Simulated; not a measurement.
# N2SbTh2, PBE with spin-orbit coupling: a self-consistent calculation at fixed positions

Program: an electronic-structure code (development build), plane waves with its own PAW datasets. The cell is strained, with displaced atoms. It was generated, and needn't be a real material.

## Input

Lengths are in Å, energies in eV and positions fractional. Keys for the starting density, mixing and convergence are left out.

```yaml
crystal:
  lattice:
    - [-0.028516, 4.017792, -0.026616]
    - [4.123144, -0.028516, 0.035991]
    - [1.987003, 2.03924, -6.899342]
  atoms:
    - { symbol: "N", position: [0.242178, 0.729373, 0.496481] }
    - { symbol: "N", position: [0.746469, 0.257246, 0.513247] }
    - { symbol: Sb, position: [0.976565, 0.003863, 0.013669] }
    - { symbol: Th, position: [0.302105, 0.342606, 0.295257] }
    - { symbol: Th, position: [0.688052, 0.620249, 0.682073] }
kpoints:
  mp_grid: { grid: [5, 5, 3], shift: [0.5, 0.5, 0.0] }
magnetization:
  noncollinear: true
  spin_orbit: true
scf:
  occupations: { method: fermi_dirac }
hamiltonian:
  pseudopotentials: { kind: paw_fr }
  xc: pbe
basis:
  ecutwfc: 420
```

## Result

- Free energy: -33875.2076 eV per cell, -6775.0415 eV per atom (its zero depends on the PAW datasets)
- Energy extrapolated to zero smearing: -33875.1550 eV per cell
- Valence electrons: 49
- k-points at the start of the run: 38
- Spin: spinor wavefunctions, with every site's spin moment under 0.01 μB

Electrons near each atom are the smooth valence density's integral over a sphere (radii in Å: N 1.02, Sb 1.40, Th 1.40). The spheres may overlap, only waves up to 11 Å⁻¹ are summed, and the values aren't ionic charges.

| Atom | Electrons |
|---|---|
| N 1 | 4.87 |
| N 2 | 4.92 |
| Sb 3 | 13.13 |
| Th 4 | 8.54 |
| Th 5 | 8.71 |

Long-wave Fourier components of the smooth valence density, as its integral over the cell times exp(-iG·r), in electrons:

| h k l | d, Å | Re | Im |
|---|---|---|---|
| 0 0 1 | 6.903 | -2.80 | -1.31 |
| 0 1 0 | 3.969 | 2.47 | -1.19 |
| 0 1 1 | 3.931 | 6.21 | -2.31 |
| 1 0 1 | 3.871 | 1.40 | -0.27 |
| 1 0 0 | 3.844 | 6.72 | 1.48 |
| 0 0 2 | 3.451 | 10.1 | -3.28 |
| 0 1 -1 | 3.097 | 17.1 | 0.95 |
| 1 0 2 | 3.046 | 16.8 | 0.94 |
| 0 1 2 | 3.044 | 15.0 | 0.28 |
| 1 0 -1 | 3.007 | 16.7 | 1.77 |
| 1 -1 0 | 2.897 | 8.42 | 0.91 |
| 1 1 1 | 2.857 | 8.58 | 1.51 |
| 1 -1 1 | 2.692 | 14.3 | 0.49 |
| 1 -1 -1 | 2.651 | 10.1 | 2.76 |

This state isn't known to be the ground state.
